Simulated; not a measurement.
# Ni4Yb2, r2SCAN: a self-consistent calculation at fixed positions

Program: an electronic-structure code (development build), plane waves with its own PAW datasets. The cell is a known structure type with other elements put in, at an estimated volume. It was generated, and needn't be a real material.

## Input

Lengths are in Å, energies in eV and positions fractional. Keys for the starting density, mixing and convergence are left out.

```yaml
crystal:
  lattice:
    - [0.0, 3.541725, 3.541725]
    - [3.541725, 0.0, 3.541725]
    - [3.541725, 3.541725, 0.0]
  atoms:
    - { symbol: Ni, position: [0.625, 0.625, 0.625] }
    - { symbol: Ni, position: [0.125, 0.625, 0.625] }
    - { symbol: Ni, position: [0.625, 0.625, 0.125] }
    - { symbol: Ni, position: [0.625, 0.125, 0.625] }
    - { symbol: Yb, position: [0.0, 0.0, 0.0] }
    - { symbol: Yb, position: [0.25, 0.25, 0.25] }
kpoints:
  mp_grid: { grid: [5, 5, 5], shift: [0.0, 0.0, 0.0] }
magnetization:
  spin_polarized: false
scf:
  occupations: { method: fermi_dirac }
  lower_state_search: standard
hamiltonian:
  pseudopotentials: { kind: paw }
  xc: r2scan
basis:
  ecutwfc: 500
```

## Result

- Free energy: -50994.8930 eV per cell, -8499.1488 eV per atom (its zero depends on the PAW datasets)
- Energy extrapolated to zero smearing: -50994.6942 eV per cell
- Valence electrons: 120
- k-points at the start of the run: 10
- Spin: not polarised

Electrons near each atom are the smooth valence density's integral over a sphere (radii in Å: Ni 1.38, Yb 1.40). The spheres may overlap, only waves up to 11 Å⁻¹ are summed, and the values aren't ionic charges.

| Atom | Electrons |
|---|---|
| Ni 1 | 17.81 |
| Ni 2 | 17.81 |
| Ni 3 | 17.81 |
| Ni 4 | 17.81 |
| Yb 5 | 22.10 |
| Yb 6 | 22.10 |

Long-wave Fourier components of the smooth valence density, as its integral over the cell times exp(-iG·r), in electrons:

| h k l | d, Å | Re | Im |
|---|---|---|---|
| 0 1 0 | 4.090 | -2.65 | 2.65 |
| 1 0 0 | 4.090 | -2.65 | 2.65 |
| 0 0 1 | 4.090 | -2.65 | 2.65 |
| 1 1 1 | 4.090 | -2.65 | -2.65 |
| 1 -1 0 | 2.504 | 29.0 | 0.00 |
| 0 1 -1 | 2.504 | 29.0 | 0.00 |
| 1 0 -1 | 2.504 | 29.0 | 0.00 |
| 1 2 1 | 2.504 | 29.0 | 0.00 |
| 2 1 1 | 2.504 | 29.0 | 0.00 |
| 1 1 2 | 2.504 | 29.0 | 0.00 |
| 0 2 1 | 2.136 | 28.3 | 28.3 |
| 1 1 -1 | 2.136 | 28.3 | -28.3 |
| 1 2 0 | 2.136 | 28.3 | 28.3 |
| 1 -1 1 | 2.136 | 28.3 | -28.3 |

This state isn't known to be the ground state.
